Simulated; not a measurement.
# Ag4H4Cs2, PBE: a self-consistent calculation at fixed positions

Program: an electronic-structure code (development build), plane waves with its own PAW datasets. The cell is a known structure type with other elements put in, at an estimated volume. It was generated, and needn't be a real material.

## Input

Lengths are in Å, energies in eV and positions fractional. Keys for the starting density, mixing and convergence are left out.

```yaml
crystal:
  lattice:
    - [2.906681, 4.475522, 3.3598]
    - [6.24673, 0.0, 0.0]
    - [-2.906681, 4.475522, -3.3598]
  atoms:
    - { symbol: Ag, position: [0.0, 0.5, 0.5] }
    - { symbol: Ag, position: [0.0, 0.0, 0.5] }
    - { symbol: H, position: [0.641, 0.865, 0.749] }
    - { symbol: H, position: [0.249, 0.635, 0.141] }
    - { symbol: H, position: [0.359, 0.135, 0.251] }
    - { symbol: H, position: [0.751, 0.365, 0.859] }
    - { symbol: Cs, position: [0.375, 0.75, 0.875] }
    - { symbol: Cs, position: [0.625, 0.25, 0.125] }
    - { symbol: Ag, position: [0.5, 0.0, 0.5] }
    - { symbol: Ag, position: [0.0, 0.5, 0.0] }
kpoints:
  mp_grid: { grid: [4, 4, 4], shift: [0.0, 0.0, 0.0] }
magnetization:
  spin_polarized: false
scf:
  occupations: { method: fermi_dirac }
  lower_state_search: "off"
hamiltonian:
  pseudopotentials: { kind: paw }
  xc: pbe
basis:
  ecutwfc: 420
```

## Result

- Free energy: -41762.7209 eV per cell, -4176.2721 eV per atom (its zero depends on the PAW datasets)
- Energy extrapolated to zero smearing: -41762.6571 eV per cell
- Valence electrons: 98
- k-points at the start of the run: 24
- Spin: not polarised

Electrons near each atom are the smooth valence density's integral over a sphere (radii in Å: Ag 1.40, H 0.66, Cs 1.40). The spheres may overlap, only waves up to 11 Å⁻¹ are summed, and the values aren't ionic charges.

| Atom | Electrons |
|---|---|
| Ag 1 | 17.89 |
| Ag 2 | 17.89 |
| H 3 | 0.60 |
| H 4 | 0.60 |
| H 5 | 0.60 |
| H 6 | 0.60 |
| Cs 7 | 6.77 |
| Cs 8 | 6.77 |
| Ag 9 | 17.90 |
| Ag 10 | 17.90 |

Long-wave Fourier components of the smooth valence density, as its integral over the cell times exp(-iG·r), in electrons:

| h k l | d, Å | Re | Im |
|---|---|---|---|
| 0 0 1 | 5.374 | -23.2 | 0.00 |
| 1 0 0 | 5.374 | 23.2 | 0.00 |
| 0 1 -1 | 5.115 | -24.8 | 0.00 |
| 1 1 0 | 5.115 | -24.8 | 0.00 |
| 1 0 1 | 4.476 | -2.73 | 0.00 |
| 1 0 -1 | 3.360 | -4.91 | 0.00 |
| 1 1 1 | 3.249 | 8.48 | 0.00 |
| 1 -1 1 | 3.249 | -8.48 | 0.00 |
| 0 1 -2 | 3.148 | 4.72 | 0.00 |
| 2 1 0 | 3.148 | -4.72 | 0.00 |
| 1 2 -1 | 3.117 | 4.30 | 0.00 |
| 0 1 1 | 2.879 | -29.2 | 0.00 |
| 1 -1 0 | 2.879 | -29.2 | 0.00 |
| 0 2 -1 | 2.759 | -24.9 | 0.00 |

This state isn't known to be the ground state.
